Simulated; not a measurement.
# Er2Ir4Si4, PBE: a self-consistent calculation at fixed positions

Program: an electronic-structure code (development build), plane waves with its own PAW datasets. The cell is a known structure type with other elements put in, at an estimated volume. It was generated, and needn't be a real material.

## Input

Lengths are in Å, energies in eV and positions fractional. Keys for the starting density, mixing and convergence are left out.

```yaml
crystal:
  lattice:
    - [2.00553858, 6.01661675, -4.90490461]
    - [4.01107817, 0.0, 0.0]
    - [-2.00553858, 2.00553958, 4.90490461]
  atoms:
    - { symbol: Er, position: [0.0, 0.0, 0.0], spin: 3.0 }
    - { symbol: Er, position: [0.5, 0.0, 0.5], spin: -3.0 }
    - { symbol: Ir, position: [0.125, 0.25, 0.625], spin: 1.0 }
    - { symbol: Ir, position: [0.625, 0.25, 0.125], spin: -1.0 }
    - { symbol: Ir, position: [0.375, 0.75, 0.875], spin: 1.0 }
    - { symbol: Ir, position: [0.875, 0.75, 0.375], spin: -1.0 }
    - { symbol: Si, position: [0.3125, 0.375, 0.0625] }
    - { symbol: Si, position: [0.8125, 0.375, 0.5625] }
    - { symbol: Si, position: [0.1875, 0.625, 0.4375] }
    - { symbol: Si, position: [0.6875, 0.625, 0.9375] }
kpoints:
  mp_grid: { grid: [3, 5, 4], shift: [0.0, 0.5, 0.5] }
magnetization:
  spin_polarized: true
scf:
  occupations: { method: cold, width: 0.0162 }
hamiltonian:
  pseudopotentials: { kind: paw }
  xc: pbe
basis:
  ecutwfc: 420
```

## Result

- Free energy: -74468.9076 eV per cell, -7446.8908 eV per atom (its zero depends on the PAW datasets)
- Energy extrapolated to zero smearing: -74468.9075 eV per cell
- Valence electrons: 128
- k-points at the start of the run: 30
- Spin: collinear
- Total spin moment of the cell: about 0.0 μB

Electrons near each atom are the smooth valence density's integral over a sphere (radii in Å: Er 1.40, Ir 1.40, Si 1.40). The spheres may overlap, only waves up to 11 Å⁻¹ are summed, and the values aren't ionic charges. The spin moments are the program's own, from other spheres that don't overlap.

| Atom | Electrons | Spin moment, μB |
|---|---|---|
| Er 1 | 19.98 | 2.61 |
| Er 2 | 19.98 | -2.61 |
| Ir 3 | 16.44 | 0.00 |
| Ir 4 | 16.44 | 0.00 |
| Ir 5 | 16.44 | 0.00 |
| Ir 6 | 16.44 | 0.00 |
| Si 7 | 4.27 | 0.00 |
| Si 8 | 4.27 | 0.00 |
| Si 9 | 4.27 | 0.00 |
| Si 10 | 4.27 | 0.00 |

Long-wave Fourier components of the smooth valence density, as its integral over the cell times exp(-iG·r), in electrons:

| h k l | d, Å | Re | Im |
|---|---|---|---|
| 1 0 -1 | 4.905 | -18.4 | 0.00 |
| 1 0 1 | 3.713 | 27.7 | 0.00 |
| 1 1 -1 | 3.713 | 27.7 | 0.00 |
| 0 1 0 | 3.713 | 27.7 | 0.00 |
| 2 0 0 | 3.713 | 27.7 | 0.00 |
| 1 -1 1 | 2.836 | -6.21 | 0.00 |
| 2 1 0 | 2.836 | -6.20 | 0.00 |
| 0 0 2 | 2.534 | 27.3 | 0.00 |
| 1 -1 -1 | 2.534 | 27.3 | 0.00 |
| 2 1 -2 | 2.534 | 27.3 | 0.00 |
| 3 0 -1 | 2.534 | 27.3 | 0.00 |
| 0 1 -2 | 2.455 | 56.3 | 0.00 |
| 1 1 1 | 2.455 | 56.3 | 0.00 |
| 2 -1 0 | 2.455 | 56.3 | 0.00 |

This state isn't known to be the ground state. An open f shell has many self-consistent states, and a run often ends in a higher one.
